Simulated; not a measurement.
# Ge9Ru3Ti3, r2SCAN: a self-consistent calculation at fixed positions

Program: an electronic-structure code (development build), plane waves with its own PAW datasets. The cell is a known structure type with other elements put in, at an estimated volume. It was generated, and needn't be a real material.

## Input

Lengths are in Å, energies in eV and positions fractional. Keys for the starting density, mixing and convergence are left out.

```yaml
crystal:
  lattice:
    - [6.010928, 0.0, 0.0]
    - [0.0, 6.010928, 0.0]
    - [0.0, 0.0, 6.010928]
  atoms:
    - { symbol: Ge, position: [0.5, 0.5, 0.5] }
    - { symbol: Ge, position: [0.2113, 0.2113, 0.2113] }
    - { symbol: Ge, position: [0.7887, 0.2113, 0.2113] }
    - { symbol: Ge, position: [0.7887, 0.7887, 0.2113] }
    - { symbol: Ge, position: [0.2113, 0.7887, 0.2113] }
    - { symbol: Ge, position: [0.2113, 0.7887, 0.7887] }
    - { symbol: Ge, position: [0.7887, 0.7887, 0.7887] }
    - { symbol: Ge, position: [0.7887, 0.2113, 0.7887] }
    - { symbol: Ge, position: [0.2113, 0.2113, 0.7887] }
    - { symbol: Ru, position: [0.5, 0.0, 0.0] }
    - { symbol: Ru, position: [0.0, 0.5, 0.0] }
    - { symbol: Ru, position: [0.0, 0.0, 0.5] }
    - { symbol: Ti, position: [0.0, 0.5, 0.5] }
    - { symbol: Ti, position: [0.5, 0.0, 0.5] }
    - { symbol: Ti, position: [0.5, 0.5, 0.0] }
kpoints:
  mp_grid: { grid: [3, 3, 3], shift: [0.0, 0.0, 0.0] }
magnetization:
  spin_polarized: false
scf:
  occupations: { method: fermi_dirac, width: 0.0443 }
  lower_state_search: "off"
hamiltonian:
  pseudopotentials: { kind: paw }
  xc: r2scan
basis:
  ecutwfc: 500
```

## Result

- Free energy: -63911.1915 eV per cell, -4260.7461 eV per atom (its zero depends on the PAW datasets)
- Energy extrapolated to zero smearing: -63911.1377 eV per cell
- Valence electrons: 210
- k-points at the start of the run: 4
- Spin: not polarised

Electrons near each atom are the smooth valence density's integral over a sphere (radii in Å: Ge 1.40, Ru 1.40, Ti 1.40). The spheres may overlap, only waves up to 11 Å⁻¹ are summed, and the values aren't ionic charges.

| Atom | Electrons |
|---|---|
| Ge 1 | 12.90 |
| Ge 2 | 13.58 |
| Ge 3 | 13.58 |
| Ge 4 | 13.58 |
| Ge 5 | 13.58 |
| Ge 6 | 13.58 |
| Ge 7 | 13.58 |
| Ge 8 | 13.58 |
| Ge 9 | 13.58 |
| Ru 10 | 15.76 |
| Ru 11 | 15.76 |
| Ru 12 | 15.76 |
| Ti 13 | 10.94 |
| Ti 14 | 10.94 |
| Ti 15 | 10.94 |

Long-wave Fourier components of the smooth valence density, as its integral over the cell times exp(-iG·r), in electrons:

| h k l | d, Å | Re | Im |
|---|---|---|---|
| 0 0 1 | 6.011 | 15.2 | 0.00 |
| 0 1 0 | 6.011 | 15.2 | 0.00 |
| 1 0 0 | 6.011 | 15.2 | 0.00 |
| 0 1 1 | 4.250 | -4.88 | 0.00 |
| 0 1 -1 | 4.250 | -4.88 | 0.00 |
| 1 0 1 | 4.250 | -4.88 | 0.00 |
| 1 0 -1 | 4.250 | -4.88 | 0.00 |
| 1 1 0 | 4.250 | -4.88 | 0.00 |
| 1 -1 0 | 4.250 | -4.88 | 0.00 |
| 1 1 1 | 3.470 | -18.0 | 0.00 |
| 1 1 -1 | 3.470 | -18.0 | 0.00 |
| 1 -1 1 | 3.470 | -18.0 | 0.00 |
| 1 -1 -1 | 3.470 | -18.0 | 0.00 |
| 0 0 2 | 3.006 | -7.93 | 0.00 |

This state isn't known to be the ground state.
